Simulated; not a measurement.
# Na4HgSe2, Hartree-Fock: a self-consistent calculation at fixed positions

Program: an electronic-structure code (development build), plane waves with its own PAW datasets. The cell is a known structure type with other elements put in, at an estimated volume. It was generated, and needn't be a real material.

## Input

Lengths are in Å, energies in eV and positions fractional. Keys for the starting density, mixing and convergence are left out.

```yaml
crystal:
  lattice:
    - [5.209524, 0.0, 0.0]
    - [-2.604762, 4.511585, 0.0]
    - [0.0, -3.00772, 8.823663]
  atoms:
    - { symbol: Na, position: [0.2075, 0.415, 0.6225] }
    - { symbol: Na, position: [0.7925, 0.585, 0.3775] }
    - { symbol: Hg, position: [0.0, 0.0, 0.0] }
    - { symbol: Se, position: [0.0933, 0.1866, 0.2799] }
    - { symbol: Se, position: [0.9067, 0.8134, 0.7201] }
    - { symbol: Na, position: [0.4019, 0.8038, 0.2057] }
    - { symbol: Na, position: [0.5981, 0.1962, 0.7943] }
kpoints:
  mp_grid: { grid: [3, 3, 1], shift: [0, 0, 0] }
magnetization:
  spin_polarized: false
scf:
  occupations: { method: fermi_dirac }
hamiltonian:
  pseudopotentials: { kind: paw }
  xc: hf
basis:
  ecutwfc: 420
```

## Result

The hybrid ran on the mesh above. Its free energy and density were then corrected to a 4×4×2 mesh, by adding the change that a PBE run showed between the two meshes.

- Free energy: -30453.1787 eV per cell, -4350.4541 eV per atom (its zero depends on the PAW datasets)
- Valence electrons: 88
- k-points at the start of the run: 4
- Spin: not polarised

Electrons near each atom are the smooth valence density's integral over a sphere (radii in Å: Na 1.40, Hg 1.40, Se 1.40). The spheres may overlap, only waves up to 11 Å⁻¹ are summed, and the values aren't ionic charges.

| Atom | Electrons |
|---|---|
| Na 1 | 8.20 |
| Na 2 | 8.20 |
| Hg 3 | 18.58 |
| Se 4 | 15.13 |
| Se 5 | 15.13 |
| Na 6 | 8.20 |
| Na 7 | 8.20 |

Long-wave Fourier components of the smooth valence density, as its integral over the cell times exp(-iG·r), in electrons:

| h k l | d, Å | Re | Im |
|---|---|---|---|
| 0 0 1 | 8.824 | 5.69 | 0.00 |
| 0 1 -1 | 4.447 | 29.9 | 0.00 |
| 1 0 0 | 4.447 | 29.7 | 0.00 |
| 1 -1 0 | 4.447 | 29.7 | 0.00 |
| 0 0 2 | 4.412 | -21.1 | 0.00 |
| 1 0 -1 | 4.270 | 17.6 | 0.00 |
| 1 -1 1 | 4.270 | 17.6 | 0.00 |
| 0 1 0 | 4.270 | 17.9 | 0.00 |
| 0 1 -2 | 3.728 | -7.20 | 0.00 |
| 1 0 1 | 3.728 | -7.39 | 0.00 |
| 1 -1 -1 | 3.728 | -7.39 | 0.00 |
| 0 1 1 | 3.434 | 18.1 | 0.00 |
| 1 0 -2 | 3.434 | 17.9 | 0.00 |
| 1 -1 2 | 3.434 | 17.9 | 0.00 |

This state isn't known to be the ground state.
